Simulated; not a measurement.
# Ba2PdS3, HSE06: a self-consistent calculation at fixed positions

Program: an electronic-structure code (development build), plane waves with its own PAW datasets. The cell is a known structure type with other elements put in, then strained and with its atoms displaced. It was generated, and needn't be a real material.

## Input

Lengths are in Å, energies in eV and positions fractional. Keys for the starting density, mixing and convergence are left out.

```yaml
crystal:
  lattice:
    - [0.064962, -0.06273, 4.256063]
    - [-0.005737, -4.46222, 0.066717]
    - [7.243482, 2.27185, -2.048484]
  atoms:
    - { symbol: Ba, position: [0.364213, 0.361547, 0.711821] }
    - { symbol: Ba, position: [0.661226, 0.644925, 0.289462] }
    - { symbol: Pd, position: [0.986047, 0.99532, 0.994144], spin: 1.0 }
    - { symbol: S, position: [0.998008, 0.494845, 0.989506] }
    - { symbol: S, position: [0.144521, 0.141129, 0.306687] }
    - { symbol: S, position: [0.841668, 0.850957, 0.69737] }
kpoints:
  mp_grid: { grid: [3, 3, 2], shift: [0, 0, 0] }
magnetization:
  spin_polarized: true
scf:
  occupations: { method: fermi_dirac }
hamiltonian:
  pseudopotentials: { kind: paw }
  xc: hse06
basis:
  ecutwfc: 420
```

## Result

The hybrid ran on the mesh above. Its free energy and density were then corrected to a 5×4×3 mesh, by adding the change that a PBE run showed between the two meshes.

- Free energy: -21600.3070 eV per cell, -3600.0512 eV per atom (its zero depends on the PAW datasets)
- Valence electrons: 56
- k-points at the start of the run: 10
- Spin: collinear, with every site's spin moment under 0.01 μB

Electrons near each atom are the smooth valence density's integral over a sphere (radii in Å: Ba 1.40, Pd 1.40, S 1.32). The spheres may overlap, only waves up to 11 Å⁻¹ are summed, and the values aren't ionic charges.

| Atom | Electrons |
|---|---|
| Ba 1 | 7.46 |
| Ba 2 | 7.44 |
| Pd 3 | 17.87 |
| S 4 | 5.75 |
| S 5 | 5.55 |
| S 6 | 5.64 |

Long-wave Fourier components of the smooth valence density, as its integral over the cell times exp(-iG·r), in electrons:

| h k l | d, Å | Re | Im |
|---|---|---|---|
| 0 0 1 | 7.271 | 14.3 | 1.03 |
| 0 1 -1 | 4.269 | 7.81 | 0.34 |
| 0 1 0 | 4.261 | 8.12 | 0.53 |
| 1 0 0 | 4.116 | 16.2 | 1.99 |
| 1 0 -1 | 4.049 | 15.6 | 1.28 |
| 0 0 2 | 3.635 | 2.78 | 1.62 |
| 0 1 -2 | 3.288 | 10.6 | -0.64 |
| 0 1 1 | 3.277 | 10.6 | 0.26 |
| 1 0 1 | 3.247 | 16.5 | 0.96 |
| 1 0 -2 | 3.149 | 16.0 | -1.05 |
| 1 1 -1 | 3.125 | 22.1 | 0.80 |
| 1 -1 0 | 3.034 | 21.4 | 0.44 |
| 1 1 0 | 2.893 | 5.59 | 1.26 |
| 1 1 -2 | 2.850 | 5.33 | 0.66 |

This state isn't known to be the ground state.
